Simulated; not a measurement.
# Hg2Yb2, PBE: a self-consistent calculation at fixed positions

Program: an electronic-structure code (development build), plane waves with its own PAW datasets. The cell matches entry 1523868 of the Crystallography Open Database, at 0.972 times its volume per atom.

## Input

Lengths are in Å, energies in eV and positions fractional. Keys for the starting density, mixing and convergence are left out.

```yaml
crystal:
  lattice:
    - [3.69568528, 3.69568528, 0.0]
    - [3.69568528, -3.69568528, 0.0]
    - [0.0, 0.0, 3.69568528]
  atoms:
    - { symbol: Hg, position: [0.0, 0.0, 0.0] }
    - { symbol: Hg, position: [0.5, 0.5, 0.0] }
    - { symbol: Yb, position: [0.0, 0.5, 0.5] }
    - { symbol: Yb, position: [0.5, 0.0, 0.5] }
kpoints:
  mp_grid: { grid: [4, 4, 5], shift: [0.5, 0.5, 0.0] }
magnetization:
  spin_polarized: true
scf:
  occupations: { method: fermi_dirac, width: 0.0459 }
hamiltonian:
  pseudopotentials: { kind: paw }
  xc: pbe
basis:
  ecutwfc: 420
```

## Result

- Free energy: -55219.1592 eV per cell, -13804.7898 eV per atom (its zero depends on the PAW datasets)
- Energy extrapolated to zero smearing: -55219.1422 eV per cell
- Valence electrons: 88
- k-points at the start of the run: 9
- Spin: collinear, with every site's spin moment under 0.01 μB

Electrons near each atom are the smooth valence density's integral over a sphere (radii in Å: Hg 1.40, Yb 1.40). The spheres may overlap, only waves up to 11 Å⁻¹ are summed, and the values aren't ionic charges.

| Atom | Electrons |
|---|---|
| Hg 1 | 18.66 |
| Hg 2 | 18.66 |
| Yb 3 | 22.03 |
| Yb 4 | 22.03 |

Long-wave Fourier components of the smooth valence density, as its integral over the cell times exp(-iG·r), in electrons:

| h k l | d, Å | Re | Im |
|---|---|---|---|
| 0 0 1 | 3.696 | -7.52 | 0.00 |
| 1 1 0 | 3.696 | -7.54 | 0.00 |
| 1 -1 0 | 3.696 | -7.54 | 0.00 |
| 0 2 0 | 2.613 | 52.0 | 0.00 |
| 1 1 1 | 2.613 | 52.0 | 0.00 |
| 1 1 -1 | 2.613 | 52.0 | 0.00 |
| 1 -1 1 | 2.613 | 52.0 | 0.00 |
| 1 -1 -1 | 2.613 | 52.0 | 0.00 |
| 2 0 0 | 2.613 | 52.0 | 0.00 |
| 0 2 1 | 2.134 | -8.69 | 0.00 |
| 0 2 -1 | 2.134 | -8.69 | 0.00 |
| 2 0 1 | 2.134 | -8.69 | 0.00 |
| 2 0 -1 | 2.134 | -8.69 | 0.00 |
| 0 0 2 | 1.848 | 35.3 | 0.00 |

This state isn't known to be the ground state.
